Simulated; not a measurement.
# Ba2Zn2P2F2, revPBE0: a self-consistent calculation at fixed positions

Program: an electronic-structure code (development build), plane waves with its own PAW datasets. The cell is strained, with displaced atoms. It was generated, and needn't be a real material.

## Input

Lengths are in Å, energies in eV and positions fractional. Keys for the starting density, mixing and convergence are left out.

```yaml
crystal:
  lattice:
    - [4.090616, -0.044784, -0.060143]
    - [-0.044784, 4.154184, -0.147147]
    - [-0.136851, -0.334821, 9.47014]
  atoms:
    - { symbol: Ba, position: [0.24792, 0.235085, 0.347684] }
    - { symbol: Ba, position: [0.684638, 0.764304, 0.672965] }
    - { symbol: Zn, position: [0.264308, 0.720812, 0.979778] }
    - { symbol: Zn, position: [0.71801, 0.285767, 0.996581] }
    - { symbol: P, position: [0.726307, 0.786972, 0.13434] }
    - { symbol: P, position: [0.22727, 0.254925, 0.849702] }
    - { symbol: F, position: [0.263649, 0.743309, 0.497787] }
    - { symbol: F, position: [0.789008, 0.233773, 0.484289] }
kpoints:
  mp_grid: { grid: [3, 3, 1], shift: [0, 0, 0] }
magnetization:
  spin_polarized: false
scf:
  occupations: { method: fermi_dirac }
hamiltonian:
  pseudopotentials: { kind: paw }
  xc: revpbe0
basis:
  ecutwfc: 420
```

## Result

The hybrid ran on the mesh above. Its free energy and density were then corrected to a 5×4×2 mesh, by adding the change that a revPBE run showed between the two meshes.

- Free energy: -21704.8125 eV per cell, -2713.1016 eV per atom (its zero depends on the PAW datasets)
- Valence electrons: 68
- k-points at the start of the run: 5
- Spin: not polarised

Electrons near each atom are the smooth valence density's integral over a sphere (radii in Å: Ba 1.40, Zn 1.40, P 1.39, F 0.96). The spheres may overlap, only waves up to 11 Å⁻¹ are summed, and the values aren't ionic charges.

| Atom | Electrons |
|---|---|
| Ba 1 | 7.44 |
| Ba 2 | 7.40 |
| Zn 3 | 11.49 |
| Zn 4 | 11.41 |
| P 5 | 4.62 |
| P 6 | 4.74 |
| F 7 | 6.80 |
| F 8 | 6.79 |

Long-wave Fourier components of the smooth valence density, as its integral over the cell times exp(-iG·r), in electrons:

| h k l | d, Å | Re | Im |
|---|---|---|---|
| 0 0 1 | 9.449 | 5.79 | 1.77 |
| 0 0 2 | 4.725 | 25.6 | 5.01 |
| 0 1 0 | 4.146 | -1.92 | -0.01 |
| 1 0 0 | 4.088 | -3.90 | -0.78 |
| 0 1 -1 | 3.900 | 1.29 | 1.63 |
| 1 0 -1 | 3.795 | -0.70 | 2.49 |
| 1 0 1 | 3.712 | -4.94 | -0.33 |
| 0 1 1 | 3.701 | -9.55 | -0.19 |
| 0 1 -2 | 3.232 | -13.8 | 0.38 |
| 0 0 3 | 3.150 | 9.23 | -0.16 |
| 1 0 -2 | 3.139 | -11.9 | -2.17 |
| 1 0 2 | 3.046 | 9.68 | 1.34 |
| 0 1 2 | 3.012 | 5.48 | -1.25 |
| 1 -1 0 | 2.946 | -16.6 | 3.71 |

This state isn't known to be the ground state.
